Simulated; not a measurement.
# SnSe3Cu2Zn, HSE06: a self-consistent calculation at fixed positions

Program: an electronic-structure code (development build), plane waves with its own PAW datasets. The cell is a crystal's, with a point defect. It was generated, and needn't be a real material.

## Input

Lengths are in Å, energies in eV and positions fractional. Keys for the starting density, mixing and convergence are left out.

```yaml
crystal:
  lattice:
    - [-0.005747, 5.696147, -0.033304]
    - [5.692107, -0.005747, 0.002641]
    - [2.840548, 2.878391, -5.689018]
  atoms:
    - { symbol: Sn, position: [0.509527, 0.487274, 0.023564] }
    - { symbol: Se, position: [0.622249, 0.575885, 0.296256] }
    - { symbol: Se, position: [0.352624, 0.884961, 0.77569] }
    - { symbol: Se, position: [0.113671, 0.159952, 0.259745] }
    - { symbol: Cu, position: [0.725645, 0.219848, 0.536608] }
    - { symbol: Cu, position: [0.260693, 0.810953, 0.454031] }
    - { symbol: Zn, position: [0.999532, 0.007278, 0.001197] }
kpoints:
  mp_grid: { grid: [2, 2, 2], shift: [0, 0, 0] }
magnetization:
  spin_polarized: false
scf:
  occupations: { method: fermi_dirac }
hamiltonian:
  pseudopotentials: { kind: paw }
  xc: hse06
basis:
  ecutwfc: 420
```

## Result

The hybrid ran on the mesh above. Its free energy and density were then corrected to a 4×4×3 mesh, by adding the change that a PBE run showed between the two meshes.

- Free energy: -39008.0522 eV per cell, -5572.5789 eV per atom (its zero depends on the PAW datasets)
- Valence electrons: 112
- k-points at the start of the run: 8
- Spin: not polarised

Electrons near each atom are the smooth valence density's integral over a sphere (radii in Å: Sn 1.40, Se 1.40, Cu 1.40, Zn 1.40). The spheres may overlap, only waves up to 11 Å⁻¹ are summed, and the values aren't ionic charges.

| Atom | Electrons |
|---|---|
| Sn 1 | 12.33 |
| Se 2 | 15.19 |
| Se 3 | 15.17 |
| Se 4 | 15.29 |
| Cu 5 | 18.62 |
| Cu 6 | 18.37 |
| Zn 7 | 11.09 |

Long-wave Fourier components of the smooth valence density, as its integral over the cell times exp(-iG·r), in electrons:

| h k l | d, Å | Re | Im |
|---|---|---|---|
| 0 0 1 | 5.673 | -14.3 | -16.5 |
| 1 0 1 | 5.114 | 6.22 | -11.2 |
| 0 1 0 | 5.090 | 14.3 | 1.56 |
| 0 1 1 | 5.086 | -11.7 | 15.2 |
| 1 0 0 | 5.067 | -12.5 | -9.89 |
| 1 -1 0 | 4.030 | -0.34 | -8.16 |
| 1 1 1 | 4.022 | -25.3 | 0.16 |
| 1 -1 1 | 3.300 | 41.2 | -30.1 |
| 1 1 2 | 3.293 | 56.2 | 30.9 |
| 1 -1 -1 | 3.272 | 39.2 | 36.6 |
| 1 1 0 | 3.269 | 48.2 | -35.5 |
| 1 0 2 | 3.168 | 16.7 | 7.77 |
| 0 1 -1 | 3.151 | 0.64 | -11.8 |
| 0 1 2 | 3.149 | -16.1 | -2.61 |

This state isn't known to be the ground state.
